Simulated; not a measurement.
# Mn2O12Mo2Ba4, PBE +U: a self-consistent calculation at fixed positions

Program: an electronic-structure code (development build), plane waves with its own PAW datasets. The cell matches entry 1533568 of the Crystallography Open Database, at 1.045 times its volume per atom.

## Input

Lengths are in Å, energies in eV and positions fractional. Keys for the starting density, mixing and convergence are left out.

```yaml
crystal:
  lattice:
    - [0.0, 4.14386379, 4.14386379]
    - [4.14386379, 0.0, 4.14386379]
    - [8.28772759, 8.28772759, 0.0]
  atoms:
    - { symbol: Mn, position: [0.0, 0.0, 0.0], spin: 4.5 }
    - { symbol: Mn, position: [0.0, 0.0, 0.5], spin: -4.5 }
    - { symbol: O, position: [0.7357, 0.2643, 0.13215] }
    - { symbol: O, position: [0.7357, 0.2643, 0.63215] }
    - { symbol: O, position: [0.2643, 0.7357, 0.13215] }
    - { symbol: O, position: [0.2643, 0.7357, 0.63215] }
    - { symbol: O, position: [0.2643, 0.7357, 0.36785] }
    - { symbol: O, position: [0.2643, 0.7357, 0.86785] }
    - { symbol: O, position: [0.7357, 0.2643, 0.36785] }
    - { symbol: O, position: [0.7357, 0.2643, 0.86785] }
    - { symbol: O, position: [0.2643, 0.2643, 0.36785] }
    - { symbol: O, position: [0.2643, 0.2643, 0.86785] }
    - { symbol: O, position: [0.7357, 0.7357, 0.13215] }
    - { symbol: O, position: [0.7357, 0.7357, 0.63215] }
    - { symbol: Mo, position: [0.5, 0.5, 0.25], spin: 2.0 }
    - { symbol: Mo, position: [0.5, 0.5, 0.75], spin: -2.0 }
    - { symbol: Ba, position: [0.25, 0.25, 0.125] }
    - { symbol: Ba, position: [0.25, 0.25, 0.625] }
    - { symbol: Ba, position: [0.75, 0.75, 0.375] }
    - { symbol: Ba, position: [0.75, 0.75, 0.875] }
kpoints:
  mp_grid: { grid: [4, 4, 2], shift: [0.0, 0.0, 0.0] }
magnetization:
  spin_polarized: true
scf:
  occupations: { method: fermi_dirac, width: 0.0455 }
hamiltonian:
  pseudopotentials: { kind: paw }
  xc: pbe
  hubbard:
    projectors: atomic
    sites:
      - { species: Mn, l: d, u_eff: 5.66 }
      - { species: Mo, l: d, u_eff: 1.24 }
basis:
  ecutwfc: 420
```

## Result

- Free energy: -48328.7834 eV per cell, -2416.4392 eV per atom (its zero depends on the PAW datasets)
- Energy extrapolated to zero smearing: -48328.7834 eV per cell
- Valence electrons: 170
- k-points at the start of the run: 8
- Spin: collinear
- Total spin moment of the cell: about 0.0 μB

Electrons near each atom are the smooth valence density's integral over a sphere (radii in Å: Mn 1.40, O 0.95, Mo 1.40, Ba 1.40). The spheres may overlap, only waves up to 11 Å⁻¹ are summed, and the values aren't ionic charges. The spin moments are the program's own, from other spheres that don't overlap.

| Atom | Electrons | Spin moment, μB |
|---|---|---|
| Mn 1 | 14.08 | 4.26 |
| Mn 2 | 14.08 | -4.26 |
| O 3 | 5.69 | 0.00 |
| O 4 | 5.69 | 0.00 |
| O 5 | 5.69 | 0.00 |
| O 6 | 5.69 | 0.00 |
| O 7 | 5.69 | 0.00 |
| O 8 | 5.69 | 0.00 |
| O 9 | 5.69 | 0.00 |
| O 10 | 5.69 | 0.00 |
| O 11 | 5.69 | 0.00 |
| O 12 | 5.69 | 0.00 |
| O 13 | 5.69 | 0.00 |
| O 14 | 5.69 | 0.00 |
| Mo 15 | 13.48 | 0.00 |
| Mo 16 | 13.48 | 0.00 |
| Ba 17 | 7.36 | 0.00 |
| Ba 18 | 7.36 | 0.00 |
| Ba 19 | 7.36 | 0.00 |
| Ba 20 | 7.36 | 0.00 |

Long-wave Fourier components of the smooth valence density, as its integral over the cell times exp(-iG·r), in electrons:

| h k l | d, Å | Re | Im |
|---|---|---|---|
| 0 0 2 | 4.785 | -1.80 | 0.00 |
| 1 0 0 | 4.785 | -1.80 | 0.00 |
| 1 1 2 | 4.785 | -1.80 | 0.00 |
| 0 1 0 | 4.785 | -1.80 | 0.00 |
| 1 1 0 | 4.144 | 42.9 | 0.00 |
| 1 0 2 | 4.144 | 42.9 | 0.00 |
| 0 1 2 | 4.144 | 42.9 | 0.00 |
| 0 1 -2 | 2.930 | 30.8 | 0.00 |
| 1 0 -2 | 2.930 | 30.8 | 0.00 |
| 1 1 4 | 2.930 | 30.8 | 0.00 |
| 1 -1 0 | 2.930 | 30.8 | 0.00 |
| 2 1 2 | 2.930 | 30.8 | 0.00 |
| 1 2 2 | 2.930 | 30.8 | 0.00 |
| 1 1 -2 | 2.499 | 7.62 | 0.00 |

This state isn't known to be the ground state.
